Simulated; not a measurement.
# Pt8P15, r2SCAN: a self-consistent calculation at fixed positions

Program: an electronic-structure code (development build), plane waves with its own PAW datasets. The cell is a crystal's, with a point defect. It was generated, and needn't be a real material.

## Input

Lengths are in Å, energies in eV and positions fractional. Keys for the starting density, mixing and convergence are left out.

```yaml
crystal:
  lattice:
    - [5.589795, -0.029744, -5.55991]
    - [-0.038857, 5.621621, -0.009113]
    - [5.529169, -0.04797, 5.499284]
  atoms:
    - { symbol: Pt, position: [0.984561, 0.986345, 0.999278] }
    - { symbol: Pt, position: [0.486208, 0.041568, 0.517681] }
    - { symbol: Pt, position: [0.029527, 0.988052, 0.495985] }
    - { symbol: Pt, position: [0.478836, 0.064843, 0.988832] }
    - { symbol: Pt, position: [0.274603, 0.514599, 0.237425] }
    - { symbol: Pt, position: [0.768406, 0.492042, 0.758683] }
    - { symbol: Pt, position: [0.233249, 0.507538, 0.735764] }
    - { symbol: Pt, position: [0.748051, 0.47121, 0.229065] }
    - { symbol: P, position: [0.517955, 0.382826, 0.904323] }
    - { symbol: P, position: [0.077883, 0.594687, 0.027379] }
    - { symbol: P, position: [0.565814, 0.643086, 0.500638] }
    - { symbol: P, position: [0.167951, 0.109153, 0.742621] }
    - { symbol: P, position: [0.631209, 0.101284, 0.237468] }
    - { symbol: P, position: [0.234867, 0.908013, 0.384786] }
    - { symbol: P, position: [0.732576, 0.875568, 0.844639] }
    - { symbol: P, position: [0.999477, 0.59559, 0.617864] }
    - { symbol: P, position: [0.499606, 0.586749, 0.146679] }
    - { symbol: P, position: [0.396883, 0.420796, 0.475339] }
    - { symbol: P, position: [0.902606, 0.370058, 0.988847] }
    - { symbol: P, position: [0.356231, 0.868321, 0.743039] }
    - { symbol: P, position: [0.86566, 0.883887, 0.226105] }
    - { symbol: P, position: [0.253765, 0.130946, 0.144556] }
    - { symbol: P, position: [0.769031, 0.119441, 0.629947] }
kpoints:
  mp_grid: { grid: [3, 3, 3], shift: [0.0, 0.0, 0.5] }
magnetization:
  spin_polarized: false
scf:
  occupations: { method: fermi_dirac }
  lower_state_search: "off"
hamiltonian:
  pseudopotentials: { kind: paw }
  xc: r2scan
basis:
  ecutwfc: 500
```

## Result

- Free energy: -111681.3937 eV per cell, -4855.7128 eV per atom (its zero depends on the PAW datasets)
- Energy extrapolated to zero smearing: -111681.3136 eV per cell
- Valence electrons: 219
- k-points at the start of the run: 14
- Spin: not polarised

Electrons near each atom are the smooth valence density's integral over a sphere (radii in Å: Pt 1.40, P 1.39). The spheres may overlap, only waves up to 11 Å⁻¹ are summed, and the values aren't ionic charges.

| Atom | Electrons |
|---|---|
| Pt 1 | 17.71 |
| Pt 2 | 17.63 |
| Pt 3 | 17.81 |
| Pt 4 | 17.94 |
| Pt 5 | 17.97 |
| Pt 6 | 17.76 |
| Pt 7 | 17.62 |
| Pt 8 | 17.46 |
| P 9 | 5.92 |
| P 10 | 5.41 |
| P 11 | 5.28 |
| P 12 | 5.30 |
| P 13 | 5.13 |
| P 14 | 6.19 |
| P 15 | 5.03 |
| P 16 | 5.21 |
| P 17 | 6.06 |
| P 18 | 5.87 |
| P 19 | 5.83 |
| P 20 | 5.54 |
| P 21 | 5.30 |
| P 22 | 5.24 |
| P 23 | 5.03 |

Long-wave Fourier components of the smooth valence density, as the integral over the cell of the density times exp(-iG·r), in electrons:

| h k l | d, Å | Re | Im |
|---|---|---|---|
| 1 0 0 | 7.884 | -3.76 | -5.61 |
| 0 0 1 | 7.798 | 5.35 | 4.11 |
| 0 1 0 | 5.621 | 0.42 | -6.97 |
| 1 0 1 | 5.559 | 3.60 | 14.7 |
| 1 0 -1 | 5.529 | 3.99 | 3.29 |
| 1 -1 0 | 4.593 | -0.93 | -16.3 |
| 0 1 -1 | 4.586 | -5.57 | -7.03 |
| 1 1 0 | 4.561 | 6.95 | 8.21 |
| 0 1 1 | 4.534 | -5.30 | -4.21 |
| 1 -1 1 | 3.980 | -0.18 | -10.4 |
| 1 1 -1 | 3.949 | -5.47 | 14.5 |
| 2 0 0 | 3.942 | -0.63 | 7.79 |
| 1 -1 -1 | 3.935 | -0.13 | 6.52 |
| 1 1 1 | 3.925 | -0.53 | -8.63 |

This state isn't known to be the ground state.
